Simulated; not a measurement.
# Cu2Hg4Ti2, a composed functional: a self-consistent calculation at fixed positions

Program: an electronic-structure code (development build), plane waves with its own PAW datasets. The cell is strained, with displaced atoms. It was generated, and needn't be a real material.

## Input

Lengths are in Å, energies in eV and positions fractional. Keys for the starting density, mixing and convergence are left out.

```yaml
crystal:
  lattice:
    - [-6.008168, 3.036057, 2.966842]
    - [3.044873, -0.01713, 3.065548]
    - [3.003227, 3.009825, 0.024516]
  atoms:
    - { symbol: Cu, position: [0.260844, 0.772057, 0.725858] }
    - { symbol: Cu, position: [0.757191, 0.254442, 0.253429] }
    - { symbol: Hg, position: [0.400278, 0.118335, 0.116203] }
    - { symbol: Hg, position: [0.905686, 0.659714, 0.614732] }
    - { symbol: Hg, position: [0.994863, 0.988423, 0.015394] }
    - { symbol: Hg, position: [0.52813, 0.548391, 0.488444] }
    - { symbol: Ti, position: [0.144115, 0.389093, 0.361086] }
    - { symbol: Ti, position: [0.635526, 0.858724, 0.868029] }
kpoints:
  mp_grid: { grid: [3, 5, 5], shift: [0.5, 0.0, 0.5] }
magnetization:
  spin_polarized: false
scf:
  occupations: { method: fermi_dirac, width: 0.0302 }
  lower_state_search: "off"
hamiltonian:
  pseudopotentials: { kind: paw }
  xc:
    exchange: { pbe: { weight: 1.0, kappa: 0.689, mu: 0.1548 } }
    correlation: pbe
basis:
  ecutwfc: 420
```

## Result

- Free energy: -72960.8238 eV per cell, -9120.1030 eV per atom (its zero depends on the PAW datasets)
- Energy extrapolated to zero smearing: -72960.8186 eV per cell
- Valence electrons: 142
- k-points at the start of the run: 38
- Spin: not polarised

Electrons near each atom are the smooth valence density's integral over a sphere (radii in Å: Cu 1.40, Hg 1.40, Ti 1.40). The spheres may overlap, only waves up to 11 Å⁻¹ are summed, and the values aren't ionic charges.

| Atom | Electrons |
|---|---|
| Cu 1 | 19.03 |
| Cu 2 | 19.02 |
| Hg 3 | 19.18 |
| Hg 4 | 19.30 |
| Hg 5 | 19.28 |
| Hg 6 | 19.30 |
| Ti 7 | 11.21 |
| Ti 8 | 11.46 |

Long-wave Fourier components of the smooth valence density, as its integral over the cell times exp(-iG·r), in electrons:

| h k l | d, Å | Re | Im |
|---|---|---|---|
| 1 0 0 | 6.941 | -0.24 | 2.91 |
| 0 1 0 | 3.683 | 4.09 | 8.78 |
| 1 -1 -1 | 3.649 | -0.66 | -2.51 |
| 0 0 1 | 3.634 | -2.53 | -2.92 |
| 1 -1 0 | 3.528 | -3.93 | -11.1 |
| 0 1 1 | 3.501 | -5.46 | -14.4 |
| 2 0 0 | 3.470 | 2.71 | 9.67 |
| 1 0 -1 | 3.463 | -7.26 | -8.85 |
| 1 1 0 | 3.034 | 14.0 | -0.84 |
| 1 0 1 | 3.021 | 14.5 | 1.44 |
| 2 -1 -1 | 3.014 | 16.1 | 8.54 |
| 2 -1 0 | 2.790 | 0.70 | 2.12 |
| 1 1 1 | 2.778 | -1.41 | 1.92 |
| 2 0 -1 | 2.747 | 3.57 | 4.85 |

This state isn't known to be the ground state.
